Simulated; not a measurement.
# Lu2I2C2, PBE: a self-consistent calculation at fixed positions

Program: an electronic-structure code (development build), plane waves with its own PAW datasets. The cell is a known structure type with other elements put in, at an estimated volume. It was generated, and needn't be a real material.

## Input

Lengths are in Å, energies in eV and positions fractional. Keys for the starting density, mixing and convergence are left out.

```yaml
crystal:
  lattice:
    - [3.822421, 0.0, 0.0]
    - [0.0, 3.822421, 0.0]
    - [0.0, 0.0, 9.103078]
  atoms:
    - { symbol: Lu, position: [0.75, 0.75, 0.38386] }
    - { symbol: Lu, position: [0.25, 0.25, 0.61614] }
    - { symbol: I, position: [0.25, 0.25, 0.17918] }
    - { symbol: I, position: [0.75, 0.75, 0.82082] }
    - { symbol: C, position: [0.75, 0.25, 0.5] }
    - { symbol: C, position: [0.25, 0.75, 0.5] }
kpoints:
  mp_grid: { grid: [5, 5, 2], shift: [0.0, 0.0, 0.0] }
magnetization:
  spin_polarized: false
scf:
  occupations: { method: cold, width: 0.0116 }
  lower_state_search: "off"
hamiltonian:
  pseudopotentials: { kind: paw }
  xc: pbe
basis:
  ecutwfc: 420
```

## Result

- Free energy: -44991.8104 eV per cell, -7498.6351 eV per atom (its zero depends on the PAW datasets)
- Energy extrapolated to zero smearing: -44991.8103 eV per cell
- Valence electrons: 92
- k-points at the start of the run: 12
- Spin: not polarised

Electrons near each atom are the smooth valence density's integral over a sphere (radii in Å: Lu 1.40, I 1.40, C 1.06). The spheres may overlap, only waves up to 11 Å⁻¹ are summed, and the values aren't ionic charges.

| Atom | Electrons |
|---|---|
| Lu 1 | 23.38 |
| Lu 2 | 23.38 |
| I 3 | 15.10 |
| I 4 | 15.10 |
| C 5 | 3.77 |
| C 6 | 3.77 |

Long-wave Fourier components of the smooth valence density, as its integral over the cell times exp(-iG·r), in electrons:

| h k l | d, Å | Re | Im |
|---|---|---|---|
| 0 0 1 | 9.103 | -29.3 | 0.00 |
| 0 0 2 | 4.551 | -5.42 | 0.00 |
| 0 1 1 | 3.524 | 4.15 | 0.00 |
| 0 1 -1 | 3.524 | -4.15 | 0.00 |
| 1 0 1 | 3.524 | 4.15 | 0.00 |
| 1 0 -1 | 3.524 | -4.15 | 0.00 |
| 0 0 3 | 3.034 | -4.54 | 0.00 |
| 0 1 2 | 2.927 | -49.1 | 0.00 |
| 0 1 -2 | 2.927 | 49.1 | 0.00 |
| 1 0 2 | 2.927 | -49.1 | 0.00 |
| 1 0 -2 | 2.927 | 49.1 | 0.00 |
| 1 1 0 | 2.703 | -46.3 | 0.00 |
| 1 -1 0 | 2.703 | 46.3 | 0.00 |
| 1 1 1 | 2.591 | 11.8 | 0.00 |

This state isn't known to be the ground state.
